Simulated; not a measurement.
# F8Ba3Zn, revPBE0: a self-consistent calculation at fixed positions

Program: an electronic-structure code (development build), plane waves with its own PAW datasets. The system is an isolated atom, molecule or cluster in a periodic box.

## Input

Lengths are in Å, energies in eV and positions fractional. Keys for the starting density, mixing and convergence are left out.

```yaml
crystal:
  lattice:
    - [15.218285, 0.0, 0.0]
    - [0.0, 16.199984, 0.0]
    - [0.0, 0.0, 15.961108]
  atoms:
    - { symbol: F, position: [0.565814069, 0.616815876, 0.373079078] }
    - { symbol: Ba, position: [0.506291698, 0.687816732, 0.530018453] }
    - { symbol: Ba, position: [0.459049168, 0.47010152, 0.384417452] }
    - { symbol: F, position: [0.37752341, 0.595391826, 0.460932714] }
    - { symbol: F, position: [0.569133537, 0.528610499, 0.508732542] }
    - { symbol: Ba, position: [0.619082272, 0.435653829, 0.637913011] }
    - { symbol: F, position: [0.551081405, 0.580375209, 0.683144552] }
    - { symbol: Zn, position: [0.667678453, 0.560061157, 0.43254639] }
    - { symbol: F, position: [0.3818179, 0.640099454, 0.641056398] }
    - { symbol: F, position: [0.505060029, 0.363761655, 0.537813362] }
    - { symbol: F, position: [0.332321547, 0.378578514, 0.316855448] }
    - { symbol: F, position: [0.522291329, 0.312183268, 0.36247486] }
kpoints:
  mp_grid: { grid: [1, 1, 1], shift: [0, 0, 0] }
magnetization:
  spin_polarized: false
scf:
  occupations: { method: fermi_dirac }
hamiltonian:
  pseudopotentials: { kind: paw }
  xc: revpbe0
basis:
  ecutwfc: 420
```

## Result

- Free energy: -27675.9938 eV per cell, -2306.3328 eV per atom (its zero depends on the PAW datasets)
- Valence electrons: 98
- k-points at the start of the run: 1
- Spin: not polarised

Electrons near each atom are the smooth valence density's integral over a sphere (radii in Å: F 0.96, Ba 1.40, Zn 1.40). The spheres may overlap, only waves up to 11 Å⁻¹ are summed, and the values aren't ionic charges.

| Atom | Electrons |
|---|---|
| F 1 | 6.69 |
| Ba 2 | 7.25 |
| Ba 3 | 7.28 |
| F 4 | 6.68 |
| F 5 | 6.73 |
| Ba 6 | 7.27 |
| F 7 | 6.67 |
| Zn 8 | 10.97 |
| F 9 | 6.59 |
| F 10 | 6.66 |
| F 11 | 6.58 |
| F 12 | 6.56 |

Long-wave Fourier components of the smooth valence density, as its integral over the cell times exp(-iG·r), in electrons:

| h k l | d, Å | Re | Im |
|---|---|---|---|
| 0 1 0 | 16.200 | -73.2 | 9.34 |
| 0 0 1 | 15.961 | -73.1 | -7.04 |
| 1 0 0 | 15.218 | -78.2 | 6.76 |
| 0 1 1 | 11.370 | 44.6 | -5.31 |
| 0 1 -1 | 11.370 | 64.8 | -14.4 |
| 1 1 0 | 11.092 | 54.9 | -15.1 |
| 1 -1 0 | 11.092 | 59.5 | -0.80 |
| 1 0 1 | 11.014 | 54.5 | -3.83 |
| 1 0 -1 | 11.014 | 63.2 | -11.1 |
| 1 1 1 | 9.108 | -29.6 | 21.9 |
| 1 1 -1 | 9.108 | -54.9 | 7.27 |
| 1 -1 1 | 9.108 | -47.2 | -9.92 |
| 1 -1 -1 | 9.108 | -39.5 | 11.8 |
| 0 2 0 | 8.100 | 21.7 | -14.9 |

This state isn't known to be the ground state.
